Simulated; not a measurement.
# In4As4Ca2, r2SCAN: a self-consistent calculation at fixed positions

Program: an electronic-structure code (development build), plane waves with its own PAW datasets. The cell matches entry 7707644 of the Crystallography Open Database, at 1.016 times its volume per atom.

## Input

Lengths are in Å, energies in eV and positions fractional. Keys for the starting density, mixing and convergence are left out.

```yaml
crystal:
  lattice:
    - [4.169978, 0.0, 0.0]
    - [-2.084989, 3.611311, 0.0]
    - [0.0, 0.0, 17.819063]
  atoms:
    - { symbol: In, position: [0.33333, 0.66667, 0.17198] }
    - { symbol: In, position: [0.66667, 0.33333, 0.67198] }
    - { symbol: In, position: [0.33333, 0.66667, 0.32802] }
    - { symbol: In, position: [0.66667, 0.33333, 0.82802] }
    - { symbol: As, position: [0.33333, 0.66667, 0.60362] }
    - { symbol: As, position: [0.66667, 0.33333, 0.10362] }
    - { symbol: As, position: [0.33333, 0.66667, 0.89638] }
    - { symbol: As, position: [0.66667, 0.33333, 0.39638] }
    - { symbol: Ca, position: [0.0, 0.0, 0.0] }
    - { symbol: Ca, position: [0.0, 0.0, 0.5] }
kpoints:
  mp_grid: { grid: [5, 5, 1], shift: [0.0, 0.0, 0.5] }
magnetization:
  spin_polarized: false
scf:
  occupations: { method: fermi_dirac }
  lower_state_search: "off"
hamiltonian:
  pseudopotentials: { kind: paw }
  xc: r2scan
basis:
  ecutwfc: 500
```

## Result

- Free energy: -45556.7213 eV per cell, -4555.6721 eV per atom (its zero depends on the PAW datasets)
- Energy extrapolated to zero smearing: -45556.7212 eV per cell
- Valence electrons: 132
- k-points at the start of the run: 5
- Spin: not polarised

Electrons near each atom are the smooth valence density's integral over a sphere (radii in Å: In 1.40, As 1.40, Ca 1.40). The spheres may overlap, only waves up to 11 Å⁻¹ are summed, and the values aren't ionic charges.

| Atom | Electrons |
|---|---|
| In 1 | 11.47 |
| In 2 | 11.47 |
| In 3 | 11.47 |
| In 4 | 11.47 |
| As 5 | 14.21 |
| As 6 | 14.21 |
| As 7 | 14.21 |
| As 8 | 14.21 |
| Ca 9 | 8.40 |
| Ca 10 | 8.40 |

Long-wave Fourier components of the smooth valence density, as its integral over the cell times exp(-iG·r), in electrons:

| h k l | d, Å | Re | Im |
|---|---|---|---|
| 0 0 2 | 8.909 | 6.52 | 0.00 |
| 0 0 4 | 4.455 | -42.7 | 0.00 |
| 0 1 0 | 3.611 | -27.4 | 0.00 |
| 1 0 0 | 3.611 | -27.4 | 0.00 |
| 1 -1 0 | 3.611 | -27.4 | 0.00 |
| 0 1 1 | 3.539 | 2.77 | 0.00 |
| 0 1 -1 | 3.539 | -2.77 | 0.00 |
| 1 0 1 | 3.539 | -2.77 | 0.00 |
| 1 0 -1 | 3.539 | 2.77 | 0.00 |
| 1 -1 1 | 3.539 | 2.77 | 0.00 |
| 1 -1 -1 | 3.539 | -2.77 | 0.00 |
| 0 1 2 | 3.347 | 15.6 | 0.00 |
| 0 1 -2 | 3.347 | 15.6 | 0.00 |
| 1 0 2 | 3.347 | 15.6 | 0.00 |

This state isn't known to be the ground state.
